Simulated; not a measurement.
# O4Rb4Cu4, PBE +U: a self-consistent calculation at fixed positions

Program: an electronic-structure code (development build), plane waves with its own PAW datasets. The cell is a known structure type with other elements put in, at an estimated volume. It was generated, and needn't be a real material.

## Input

Lengths are in Å, energies in eV and positions fractional. Keys for the starting density, mixing and convergence are left out.

```yaml
crystal:
  lattice:
    - [-10.06313675, 0.0, 0.0]
    - [0.0, 0.0, 5.83586794]
    - [0.0, 5.06421579, 2.91793397]
  atoms:
    - { symbol: O, position: [0.375, 0.1337, 0.7342] }
    - { symbol: O, position: [0.875, 0.1337, 0.7342] }
    - { symbol: O, position: [0.125, 0.8679, 0.2658] }
    - { symbol: O, position: [0.625, 0.8679, 0.2658] }
    - { symbol: Rb, position: [0.375, 0.6725, 0.655] }
    - { symbol: Rb, position: [0.875, 0.6725, 0.655] }
    - { symbol: Rb, position: [0.125, 0.3275, 0.345] }
    - { symbol: Rb, position: [0.625, 0.3275, 0.345] }
    - { symbol: Cu, position: [0.0, 0.0062, 0.0] }
    - { symbol: Cu, position: [0.5, 0.0062, 0.0] }
    - { symbol: Cu, position: [0.25, 0.0062, 0.0] }
    - { symbol: Cu, position: [0.75, 0.0062, 0.0] }
kpoints:
  mp_grid: { grid: [2, 4, 4], shift: [0.0, 0.0, 0.0] }
magnetization:
  spin_polarized: true
scf:
  occupations: { method: cold, width: 0.1133 }
hamiltonian:
  pseudopotentials: { kind: paw }
  xc: pbe
  hubbard:
    projectors: all-electron-ortho-atomic
    sites: [{ species: Cu, l: d, u: 5.12, j: 0.9 }]
basis:
  ecutwfc: 420
```

## Result

- Free energy: -41838.7927 eV per cell, -3486.5661 eV per atom (its zero depends on the PAW datasets)
- Energy extrapolated to zero smearing: -41838.7927 eV per cell
- Valence electrons: 136
- k-points at the start of the run: 14
- Spin: collinear, with every site's spin moment under 0.01 μB

Electrons near each atom are the smooth valence density's integral over a sphere (radii in Å: O 0.95, Rb 1.40, Cu 1.40). The spheres may overlap, only waves up to 11 Å⁻¹ are summed, and the values aren't ionic charges.

| Atom | Electrons |
|---|---|
| O 1 | 5.62 |
| O 2 | 5.62 |
| O 3 | 5.62 |
| O 4 | 5.62 |
| Rb 5 | 7.44 |
| Rb 6 | 7.44 |
| Rb 7 | 7.44 |
| Rb 8 | 7.44 |
| Cu 9 | 19.15 |
| Cu 10 | 19.15 |
| Cu 11 | 19.15 |
| Cu 12 | 19.15 |

Long-wave Fourier components of the smooth valence density, as the integral over the cell of the density times exp(-iG·r), in electrons:

| h k l | d, Å | Re | Im |
|---|---|---|---|
| 0 0 1 | 5.064 | 51.3 | 0.00 |
| 0 1 0 | 5.057 | 71.4 | -2.75 |
| 0 1 1 | 5.057 | 71.4 | -2.75 |
| 2 0 1 | 3.569 | -36.8 | 0.00 |
| 2 0 -1 | 3.569 | 36.8 | 0.00 |
| 2 1 0 | 3.567 | -3.14 | -0.07 |
| 2 1 1 | 3.567 | 3.14 | 0.07 |
| 2 -1 0 | 3.567 | 3.14 | -0.07 |
| 2 -1 -1 | 3.567 | -3.14 | 0.07 |
| 0 1 2 | 2.922 | 59.2 | -2.18 |
| 0 1 -1 | 2.922 | 59.2 | -2.18 |
| 0 2 1 | 2.918 | 90.7 | -4.65 |
| 0 0 2 | 2.532 | 33.2 | 0.00 |
| 0 2 0 | 2.528 | 44.2 | -4.12 |

This state isn't known to be the ground state.
